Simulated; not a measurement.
# ZnWO6Sr2, PBE: a self-consistent calculation at fixed positions

Program: an electronic-structure code (development build), plane waves with its own PAW datasets. The cell is strained, with displaced atoms. It was generated, and needn't be a real material.

## Input

Lengths are in Å, energies in eV and positions fractional. Keys for the starting density, mixing and convergence are left out.

```yaml
crystal:
  lattice:
    - [-0.02164, 3.905645, 3.92689]
    - [3.962218, -0.046285, 3.951534]
    - [3.948474, 3.916545, -0.03254]
  atoms:
    - { symbol: Zn, position: [0.492029, 0.498342, 0.517677] }
    - { symbol: W, position: [0.004466, 0.010727, 0.987563] }
    - { symbol: O, position: [0.732469, 0.287678, 0.274088] }
    - { symbol: O, position: [0.286907, 0.722297, 0.258635] }
    - { symbol: O, position: [0.281937, 0.711962, 0.751803] }
    - { symbol: O, position: [0.695092, 0.266363, 0.74414] }
    - { symbol: O, position: [0.280442, 0.277315, 0.718664] }
    - { symbol: O, position: [0.73193, 0.715134, 0.28106] }
    - { symbol: Sr, position: [0.252033, 0.23614, 0.25] }
    - { symbol: Sr, position: [0.75451, 0.73582, 0.76241] }
kpoints:
  mp_grid: { grid: [4, 4, 4], shift: [0.0, 0.5, 0.0] }
magnetization:
  spin_polarized: false
scf:
  occupations: { method: fermi_dirac }
  lower_state_search: "off"
hamiltonian:
  pseudopotentials: { kind: paw }
  xc: pbe
basis:
  ecutwfc: 420
```

## Result

- Free energy: -24197.5941 eV per cell, -2419.7594 eV per atom (its zero depends on the PAW datasets)
- Energy extrapolated to zero smearing: -24197.5586 eV per cell
- Valence electrons: 82
- k-points at the start of the run: 32
- Spin: not polarised

Electrons near each atom are the smooth valence density's integral over a sphere (radii in Å: Zn 1.40, W 1.40, O 0.95, Sr 1.40). The spheres may overlap, only waves up to 11 Å⁻¹ are summed, and the values aren't ionic charges.

| Atom | Electrons |
|---|---|
| Zn 1 | 14.74 |
| W 2 | 12.08 |
| O 3 | 5.66 |
| O 4 | 5.66 |
| O 5 | 5.71 |
| O 6 | 5.73 |
| O 7 | 5.73 |
| O 8 | 5.66 |
| Sr 9 | 8.05 |
| Sr 10 | 8.05 |

Long-wave Fourier components of the smooth valence density, as its integral over the cell times exp(-iG·r), in electrons:

| h k l | d, Å | Re | Im |
|---|---|---|---|
| 0 1 0 | 4.596 | -6.03 | -0.84 |
| 0 0 1 | 4.575 | -2.64 | 1.84 |
| 1 0 0 | 4.558 | -6.13 | -0.78 |
| 1 1 1 | 4.524 | -5.83 | 0.36 |
| 0 1 1 | 3.966 | 17.1 | -0.15 |
| 1 1 0 | 3.955 | 17.0 | -0.50 |
| 1 0 1 | 3.934 | 17.1 | -1.55 |
| 0 1 -1 | 2.810 | 15.0 | 1.23 |
| 1 -1 0 | 2.806 | 15.9 | -0.66 |
| 1 0 -1 | 2.804 | 14.9 | 1.32 |
| 1 2 1 | 2.798 | 15.5 | 2.03 |
| 1 1 2 | 2.780 | 14.9 | 0.00 |
| 2 1 1 | 2.769 | 15.6 | -2.32 |
| 0 2 1 | 2.397 | -1.49 | -0.17 |

This state isn't known to be the ground state.
